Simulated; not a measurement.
# Cl6Ru2, PBE: a self-consistent calculation at fixed positions

Program: an electronic-structure code (development build), plane waves with its own PAW datasets. The cell is a known structure type with other elements put in, at an estimated volume. It was generated, and needn't be a real material.

## Input

Lengths are in Å, energies in eV and positions fractional. Keys for the starting density, mixing and convergence are left out.

```yaml
crystal:
  lattice:
    - [2.966667, 5.135574, 0.0]
    - [2.966667, -5.135574, 0.0]
    - [1.977515, 0.0, -5.678639]
  atoms:
    - { symbol: Cl, position: [0.226, 0.226, 0.781] }
    - { symbol: Cl, position: [0.774, 0.774, 0.219] }
    - { symbol: Cl, position: [0.425, 0.075, 0.219] }
    - { symbol: Cl, position: [0.925, 0.575, 0.781] }
    - { symbol: Cl, position: [0.575, 0.925, 0.781] }
    - { symbol: Cl, position: [0.075, 0.425, 0.219] }
    - { symbol: Ru, position: [0.167, 0.833, 0.0] }
    - { symbol: Ru, position: [0.833, 0.167, 0.0] }
kpoints:
  mp_grid: { grid: [4, 4, 3], shift: [0.0, 0.0, 0.5] }
magnetization:
  spin_polarized: false
scf:
  occupations: { method: methfessel_paxton, width: 0.2379 }
  lower_state_search: "off"
hamiltonian:
  pseudopotentials: { kind: paw }
  xc: pbe
basis:
  ecutwfc: 420
```

## Result

- Free energy: -18237.9662 eV per cell, -2279.7458 eV per atom (its zero depends on the PAW datasets)
- Energy extrapolated to zero smearing: -18237.9429 eV per cell
- Valence electrons: 74
- k-points at the start of the run: 17
- Spin: not polarised

Electrons near each atom are the smooth valence density's integral over a sphere (radii in Å: Cl 1.28, Ru 1.40). The spheres may overlap, only waves up to 11 Å⁻¹ are summed, and the values aren't ionic charges.

| Atom | Electrons |
|---|---|
| Cl 1 | 6.33 |
| Cl 2 | 6.33 |
| Cl 3 | 6.34 |
| Cl 4 | 6.34 |
| Cl 5 | 6.34 |
| Cl 6 | 6.34 |
| Ru 7 | 15.51 |
| Ru 8 | 15.51 |

Long-wave Fourier components of the smooth valence density, as its integral over the cell times exp(-iG·r), in electrons:

| h k l | d, Å | Re | Im |
|---|---|---|---|
| 0 0 1 | 5.679 | 33.8 | 0.00 |
| 1 -1 0 | 5.136 | -15.1 | 0.00 |
| 0 1 0 | 4.919 | 14.5 | 0.00 |
| 1 0 0 | 4.919 | 14.5 | 0.00 |
| 0 1 1 | 4.399 | 13.3 | 0.00 |
| 1 0 1 | 4.399 | 13.3 | 0.00 |
| 1 -1 1 | 3.809 | -11.8 | 0.00 |
| 1 -1 -1 | 3.809 | -11.8 | 0.00 |
| 0 1 -1 | 3.279 | 9.84 | 0.00 |
| 1 0 -1 | 3.279 | 9.84 | 0.00 |
| 1 1 1 | 2.923 | 16.9 | 0.00 |
| 1 -2 0 | 2.921 | -17.8 | 0.00 |
| 2 -1 0 | 2.921 | -17.8 | 0.00 |
| 0 1 2 | 2.840 | 8.36 | 0.00 |

This state isn't known to be the ground state.
